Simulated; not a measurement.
# Fe2LuTi2, PBE +U: a self-consistent calculation at fixed positions

Program: an electronic-structure code (development build), plane waves with its own PAW datasets. The cell is a known structure type with other elements put in, at an estimated volume. It was generated, and needn't be a real material.

## Input

Lengths are in Å, energies in eV and positions fractional. Keys for the starting density, mixing and convergence are left out.

```yaml
crystal:
  lattice:
    - [0.0, 3.847971, 0.0]
    - [3.847971, 0.0, 0.0]
    - [1.923986, 1.923986, -5.107167]
  atoms:
    - { symbol: Fe, position: [0.75, 0.25, 0.5], spin: 2.8 }
    - { symbol: Fe, position: [0.25, 0.75, 0.5], spin: -2.8 }
    - { symbol: Lu, position: [0.0, 0.0, 0.0] }
    - { symbol: Ti, position: [0.375, 0.375, 0.25], spin: 0.7 }
    - { symbol: Ti, position: [0.625, 0.625, 0.75], spin: -0.7 }
  symmetry: { detect: false, time_reversal: true }
kpoints:
  mp_grid: { grid: [5, 5, 4], shift: [0.0, 0.0, 0.0] }
magnetization:
  spin_polarized: true
  magnetic_field: -100.8
scf:
  occupations: { method: cold, width: 0.2233 }
hamiltonian:
  pseudopotentials: { kind: paw }
  xc: pbe
  hubbard:
    projectors: all-electron-ortho-atomic
    sites:
      - { species: Fe, l: d, u_eff: 4.08 }
      - { species: Ti, l: d, u_eff: 4.32 }
basis:
  ecutwfc: 420
```

## Result

- Free energy: -28676.3121 eV per cell, -5735.2624 eV per atom (its zero depends on the PAW datasets)
- Energy extrapolated to zero smearing: -28676.3097 eV per cell
- Valence electrons: 81
- k-points at the start of the run: 51
- Spin: collinear
- Total spin moment of the cell: about -1.0 μB

Electrons near each atom are the smooth valence density's integral over a sphere (radii in Å: Fe 1.40, Lu 1.40, Ti 1.40). The spheres may overlap, only waves up to 11 Å⁻¹ are summed, and the values aren't ionic charges. The spin moments are the program's own, from other spheres that don't overlap.

| Atom | Electrons | Spin moment, μB |
|---|---|---|
| Fe 1 | 16.19 | 2.12 |
| Fe 2 | 16.19 | 2.12 |
| Lu 3 | 23.06 | -0.31 |
| Ti 4 | 11.58 | -1.52 |
| Ti 5 | 11.57 | -1.46 |

Long-wave Fourier components of the smooth valence density, as its integral over the cell times exp(-iG·r), in electrons:

| h k l | d, Å | Re | Im |
|---|---|---|---|
| 0 0 1 | 5.107 | -6.79 | 0.01 |
| 0 1 1 | 3.601 | 7.09 | -0.01 |
| 1 0 1 | 3.601 | 7.09 | -0.01 |
| 0 1 0 | 3.601 | 7.09 | 0.01 |
| 1 0 0 | 3.601 | 7.09 | 0.01 |
| 1 -1 0 | 2.721 | 8.06 | 0.00 |
| 1 1 1 | 2.721 | 8.07 | 0.00 |
| 0 0 2 | 2.554 | 23.5 | 0.04 |
| 0 1 2 | 2.550 | 24.5 | 0.03 |
| 1 0 2 | 2.550 | 24.5 | 0.03 |
| 0 1 -1 | 2.550 | 24.5 | -0.03 |
| 1 0 -1 | 2.550 | 24.5 | -0.03 |
| 1 1 2 | 2.401 | 34.4 | -0.04 |
| 1 -1 1 | 2.401 | 34.5 | -0.04 |

This state isn't known to be the ground state.
